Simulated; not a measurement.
# Li4Ge2Zr, PBE: a self-consistent calculation at fixed positions

Program: an electronic-structure code (development build), plane waves with its own PAW datasets. The cell is strained, with displaced atoms. It was generated, and needn't be a real material.

## Input

Lengths are in Å, energies in eV and positions fractional. Keys for the starting density, mixing and convergence are left out.

```yaml
crystal:
  lattice:
    - [4.738295, -0.002403, -0.013049]
    - [-2.371229, 4.078829, -0.009326]
    - [-2.386592, 1.336915, 6.108903]
  atoms:
    - { symbol: Li, position: [0.786618, 0.234183, 0.334441] }
    - { symbol: Li, position: [0.189913, 0.80821, 0.646604] }
    - { symbol: Li, position: [0.986485, 0.088789, 0.81985] }
    - { symbol: Li, position: [0.099337, 0.961286, 0.216177] }
    - { symbol: Ge, position: [0.639411, 0.351424, 0.909659] }
    - { symbol: Ge, position: [0.388804, 0.681621, 0.059609] }
    - { symbol: Zr, position: [0.47649, 0.483264, 0.500227] }
kpoints:
  mp_grid: { grid: [5, 5, 3], shift: [0.5, 0.5, 0.0] }
magnetization:
  spin_polarized: false
scf:
  occupations: { method: fermi_dirac, width: 0.0172 }
  lower_state_search: "off"
hamiltonian:
  pseudopotentials: { kind: paw }
  xc: pbe
basis:
  ecutwfc: 420
```

## Result

- Free energy: -13591.7626 eV per cell, -1941.6804 eV per atom (its zero depends on the PAW datasets)
- Energy extrapolated to zero smearing: -13591.7600 eV per cell
- Valence electrons: 52
- k-points at the start of the run: 38
- Spin: not polarised

Electrons near each atom are the smooth valence density's integral over a sphere (radii in Å: Li 1.40, Ge 1.40, Zr 1.40). The spheres may overlap, only waves up to 11 Å⁻¹ are summed, and the values aren't ionic charges.

| Atom | Electrons |
|---|---|
| Li 1 | 2.84 |
| Li 2 | 2.92 |
| Li 3 | 2.77 |
| Li 4 | 2.71 |
| Ge 5 | 12.98 |
| Ge 6 | 12.86 |
| Zr 7 | 10.07 |

Long-wave Fourier components of the smooth valence density, as its integral over the cell times exp(-iG·r), in electrons:

| h k l | d, Å | Re | Im |
|---|---|---|---|
| 0 0 1 | 6.107 | 11.2 | 1.84 |
| 1 -1 -1 | 4.001 | -18.4 | 0.89 |
| 1 0 0 | 3.989 | -18.1 | -0.73 |
| 0 1 0 | 3.987 | -14.0 | -0.41 |
| 1 0 -1 | 3.751 | -0.79 | 1.84 |
| 1 -1 0 | 3.740 | 1.36 | -0.89 |
| 0 1 1 | 3.715 | 4.62 | 0.29 |
| 0 1 -1 | 3.057 | -8.12 | 3.46 |
| 1 -1 -2 | 3.056 | -9.60 | 3.70 |
| 0 0 2 | 3.054 | 12.7 | 2.68 |
| 1 0 1 | 3.040 | -10.5 | 1.07 |
| 1 0 -2 | 2.743 | -1.61 | -1.62 |
| 1 -1 1 | 2.731 | 0.31 | 1.41 |
| 0 1 2 | 2.715 | 3.25 | 0.76 |

This state isn't known to be the ground state.
